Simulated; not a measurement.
# MoO6CoSr2, PBE: a self-consistent calculation at fixed positions

Program: an electronic-structure code (development build), plane waves with its own PAW datasets. The cell matches entry 1541625 of the Crystallography Open Database, at 0.992 times its volume per atom.

## Input

Lengths are in Å, energies in eV and positions fractional. Keys for the starting density, mixing and convergence are left out.

```yaml
crystal:
  lattice:
    - [0.0, 3.947735, 3.947735]
    - [3.947735, 0.0, 3.947735]
    - [3.947735, 3.947735, 0.0]
  atoms:
    - { symbol: Mo, position: [0.0, 0.0, 0.0] }
    - { symbol: O, position: [0.75, 0.25, 0.25] }
    - { symbol: O, position: [0.25, 0.75, 0.25] }
    - { symbol: O, position: [0.25, 0.75, 0.75] }
    - { symbol: O, position: [0.75, 0.25, 0.75] }
    - { symbol: O, position: [0.25, 0.25, 0.75] }
    - { symbol: O, position: [0.75, 0.75, 0.25] }
    - { symbol: Co, position: [0.5, 0.5, 0.5] }
    - { symbol: Sr, position: [0.25, 0.25, 0.25] }
    - { symbol: Sr, position: [0.75, 0.75, 0.75] }
kpoints:
  mp_grid: { grid: [4, 4, 4], shift: [0.0, 0.0, 0.0] }
magnetization:
  spin_polarized: false
scf:
  occupations: { method: fermi_dirac }
  lower_state_search: "off"
hamiltonian:
  pseudopotentials: { kind: paw }
  xc: pbe
basis:
  ecutwfc: 420
```

## Result

- Free energy: -20582.1925 eV per cell, -2058.2192 eV per atom (its zero depends on the PAW datasets)
- Energy extrapolated to zero smearing: -20582.1091 eV per cell
- Valence electrons: 87
- k-points at the start of the run: 8
- Spin: not polarised

Electrons near each atom are the smooth valence density's integral over a sphere (radii in Å: Mo 1.40, O 0.95, Co 1.39, Sr 1.40). The spheres may overlap, only waves up to 11 Å⁻¹ are summed, and the values aren't ionic charges.

| Atom | Electrons |
|---|---|
| Mo 1 | 13.35 |
| O 2 | 5.69 |
| O 3 | 5.69 |
| O 4 | 5.69 |
| O 5 | 5.69 |
| O 6 | 5.69 |
| O 7 | 5.69 |
| Co 8 | 17.28 |
| Sr 9 | 8.02 |
| Sr 10 | 8.02 |

Long-wave Fourier components of the smooth valence density, as its integral over the cell times exp(-iG·r), in electrons:

| h k l | d, Å | Re | Im |
|---|---|---|---|
| 0 0 1 | 4.559 | -4.28 | 0.00 |
| 0 1 0 | 4.559 | -4.28 | 0.00 |
| 1 0 0 | 4.559 | -4.28 | 0.00 |
| 1 1 1 | 4.559 | -4.28 | 0.00 |
| 0 1 1 | 3.948 | 21.5 | 0.00 |
| 1 0 1 | 3.948 | 21.5 | 0.00 |
| 1 1 0 | 3.948 | 21.5 | 0.00 |
| 0 1 -1 | 2.792 | 18.8 | 0.00 |
| 1 0 -1 | 2.792 | 18.8 | 0.00 |
| 1 1 2 | 2.792 | 18.8 | 0.00 |
| 1 2 1 | 2.792 | 18.8 | 0.00 |
| 1 -1 0 | 2.792 | 18.8 | 0.00 |
| 2 1 1 | 2.792 | 18.8 | 0.00 |
| 0 1 2 | 2.381 | -5.23 | 0.00 |

This state isn't known to be the ground state.
